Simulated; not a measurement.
# SHo, a composed functional: a self-consistent calculation at fixed positions

Program: an electronic-structure code (development build), plane waves with its own PAW datasets. The cell is a known structure type with other elements put in, then strained and with its atoms displaced. It was generated, and needn't be a real material.

## Input

Lengths are in Å, energies in eV and positions fractional. Keys for the starting density, mixing and convergence are left out.

```yaml
crystal:
  lattice:
    - [-0.004926, 2.739389, 2.631747]
    - [2.713699, -0.007724, 2.634546]
    - [2.744534, 2.773023, -0.038559]
  atoms:
    - { symbol: S, position: [0.520373, 0.505373, 0.467404] }
    - { symbol: Ho, position: [0.03557, 0.979445, 0.989166] }
kpoints:
  mp_grid: { grid: [6, 6, 6], shift: [0.5, 0.0, 0.5] }
magnetization:
  spin_polarized: false
scf:
  occupations: { method: fermi_dirac }
  lower_state_search: "off"
hamiltonian:
  pseudopotentials: { kind: paw }
  xc:
    exchange: { pbe: { weight: 1.0, kappa: 0.7, mu: 0.1083 } }
    correlation: pbesol
basis:
  ecutwfc: 420
```

## Result

- Free energy: -12070.4390 eV per cell, -6035.2195 eV per atom (its zero depends on the PAW datasets)
- Energy extrapolated to zero smearing: -12070.1244 eV per cell
- Valence electrons: 27
- k-points at the start of the run: 108
- Spin: not polarised

Electrons near each atom are the smooth valence density's integral over a sphere (radii in Å: S 1.32, Ho 1.40). The spheres may overlap, only waves up to 11 Å⁻¹ are summed, and the values aren't ionic charges.

| Atom | Electrons |
|---|---|
| S 1 | 5.52 |
| Ho 2 | 19.12 |

Long-wave Fourier components of the smooth valence density, as its integral over the cell times exp(-iG·r), in electrons:

| h k l | d, Å | Re | Im |
|---|---|---|---|
| 0 0 1 | 3.173 | 11.2 | 0.36 |
| 0 1 0 | 3.126 | 11.0 | 1.91 |
| 1 0 0 | 3.122 | 10.8 | -2.74 |
| 1 1 1 | 3.113 | 11.1 | -0.49 |
| 1 0 1 | 2.760 | 14.9 | -1.80 |
| 0 1 1 | 2.731 | 14.7 | 2.87 |
| 1 1 0 | 2.652 | 14.4 | -1.50 |
| 1 1 2 | 1.950 | 9.79 | 0.56 |
| 1 -1 0 | 1.932 | 9.12 | -3.17 |
| 0 1 -1 | 1.927 | 9.59 | 0.39 |
| 1 0 -1 | 1.915 | 9.12 | -2.76 |
| 2 1 1 | 1.898 | 9.11 | -2.22 |
| 1 2 1 | 1.890 | 9.28 | 0.90 |
| 1 0 2 | 1.670 | 7.11 | -0.69 |

This state isn't known to be the ground state.
